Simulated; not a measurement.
# PTi, a composed functional: a self-consistent calculation at fixed positions

Program: an electronic-structure code (development build), plane waves with its own PAW datasets. The system is an isolated atom, molecule or cluster in a periodic box.

## Input

Lengths are in Å, energies in eV and positions fractional. Keys for the starting density, mixing and convergence are left out.

```yaml
crystal:
  lattice:
    - [10.169498, 0.0, 0.0]
    - [0.0, 14.498718, 0.0]
    - [0.0, 0.0, 10.79766]
  atoms:
    - { symbol: P, position: [0.220707, 0.325295, 0.197437] }
    - { symbol: Ti, position: [0.207662, 0.120342, 0.232312] }
kpoints:
  mp_grid: { grid: [1, 1, 1], shift: [0.0, 0.0, 0.0] }
magnetization:
  spin_polarized: false
scf:
  occupations: { method: fermi_dirac }
  lower_state_search: "off"
hamiltonian:
  pseudopotentials: { kind: paw }
  xc: { exchange: r2scan, correlation: pbe }
basis:
  ecutwfc: 500
```

## Result

- Free energy: -3253.9571 eV per cell, -1626.9786 eV per atom (its zero depends on the PAW datasets)
- Energy extrapolated to zero smearing: -3253.8259 eV per cell
- Valence electrons: 17
- k-points at the start of the run: 1
- Spin: not polarised

Electrons near each atom are the smooth valence density's integral over a sphere (radii in Å: P 1.39, Ti 1.40). The spheres may overlap, only waves up to 11 Å⁻¹ are summed, and the values aren't ionic charges.

| Atom | Electrons |
|---|---|
| P 1 | 3.84 |
| Ti 2 | 10.34 |

Long-wave Fourier components of the smooth valence density, as its integral over the cell times exp(-iG·r), in electrons:

| h k l | d, Å | Re | Im |
|---|---|---|---|
| 0 1 0 | 14.499 | 5.78 | -12.4 |
| 0 0 1 | 10.798 | 2.84 | -15.6 |
| 1 0 0 | 10.169 | 3.78 | -15.4 |
| 0 1 1 | 8.660 | -11.2 | -7.94 |
| 0 1 -1 | 8.660 | 11.6 | 3.52 |
| 1 1 0 | 8.326 | -9.60 | -8.12 |
| 1 -1 0 | 8.326 | 12.9 | -2.71 |
| 1 0 1 | 7.403 | -13.7 | -6.06 |
| 1 0 -1 | 7.403 | 14.8 | 0.97 |
| 0 2 0 | 7.249 | -2.35 | -6.84 |
| 1 1 1 | 6.593 | -9.75 | 8.08 |
| 1 1 -1 | 6.593 | 6.00 | -9.38 |
| 1 -1 1 | 6.593 | -0.77 | -11.7 |
| 1 -1 -1 | 6.593 | 4.94 | 12.2 |

A later search on this cell and these settings reached a state 32 meV per atom lower, so the state above isn't the ground state.
